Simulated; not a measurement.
# Ni2N2Br2, PBE +U: a self-consistent calculation at fixed positions

Program: an electronic-structure code (development build), plane waves with its own PAW datasets. The cell is a known structure type with other elements put in, at an estimated volume. It was generated, and needn't be a real material.

## Input

Lengths are in Å, energies in eV and positions fractional. Keys for the starting density, mixing and convergence are left out.

```yaml
crystal:
  lattice:
    - [3.949148, 0.0, 0.0]
    - [0.0, 3.435836, 0.0]
    - [0.0, 0.0, 8.348285]
  atoms:
    - { symbol: Ni, position: [0.0, 0.5, 0.095], spin: 2.0 }
    - { symbol: Ni, position: [0.5, 0.0, 0.905], spin: 2.0 }
    - { symbol: "N", position: [0.0, 0.0, 0.965] }
    - { symbol: "N", position: [0.5, 0.5, 0.035] }
    - { symbol: Br, position: [0.0, 0.0, 0.35] }
    - { symbol: Br, position: [0.5, 0.5, 0.65] }
kpoints:
  mp_grid: { grid: [5, 5, 2], shift: [0.5, 0.0, 0.5] }
magnetization:
  spin_polarized: true
scf:
  occupations: { method: fermi_dirac }
hamiltonian:
  pseudopotentials: { kind: paw }
  xc: pbe
  hubbard:
    sites: [{ species: Ni, l: d, u_eff: 2.71 }]
    projectors: all-electron-ortho-atomic
basis:
  ecutwfc: 420
```

## Result

- Free energy: -18007.4951 eV per cell, -3001.2492 eV per atom (its zero depends on the PAW datasets)
- Energy extrapolated to zero smearing: -18007.4347 eV per cell
- Valence electrons: 60
- k-points at the start of the run: 9
- Spin: collinear
- Total spin moment of the cell: about 0.2 μB

Electrons near each atom are the smooth valence density's integral over a sphere (radii in Å: Ni 1.38, N 1.02, Br 1.40). The spheres may overlap, only waves up to 11 Å⁻¹ are summed, and the values aren't ionic charges. The spin moments are the program's own, from other spheres that don't overlap.

| Atom | Electrons | Spin moment, μB |
|---|---|---|
| Ni 1 | 17.66 | 0.79 |
| Ni 2 | 17.66 | 0.79 |
| N 3 | 4.59 | -0.47 |
| N 4 | 4.59 | -0.47 |
| Br 5 | 5.89 | -0.12 |
| Br 6 | 5.89 | -0.12 |

Long-wave Fourier components of the smooth valence density, as its integral over the cell times exp(-iG·r), in electrons:

| h k l | d, Å | Re | Im |
|---|---|---|---|
| 0 0 1 | 8.348 | 30.3 | 0.00 |
| 0 0 2 | 4.174 | 15.7 | 0.00 |
| 1 0 1 | 3.570 | 0.00 | -20.5 |
| 1 0 -1 | 3.570 | 0.00 | 20.5 |
| 0 1 1 | 3.177 | 0.00 | 12.0 |
| 0 1 -1 | 3.177 | 0.00 | -12.0 |
| 1 0 2 | 2.869 | 0.00 | -16.9 |
| 1 0 -2 | 2.869 | 0.00 | 16.9 |
| 0 0 3 | 2.783 | 4.06 | 0.00 |
| 0 1 2 | 2.653 | 0.00 | 30.2 |
| 0 1 -2 | 2.653 | 0.00 | -30.2 |
| 1 1 0 | 2.592 | -15.3 | 0.00 |
| 1 -1 0 | 2.592 | -15.3 | 0.00 |
| 1 1 1 | 2.475 | -16.9 | 0.00 |

This state isn't known to be the ground state.
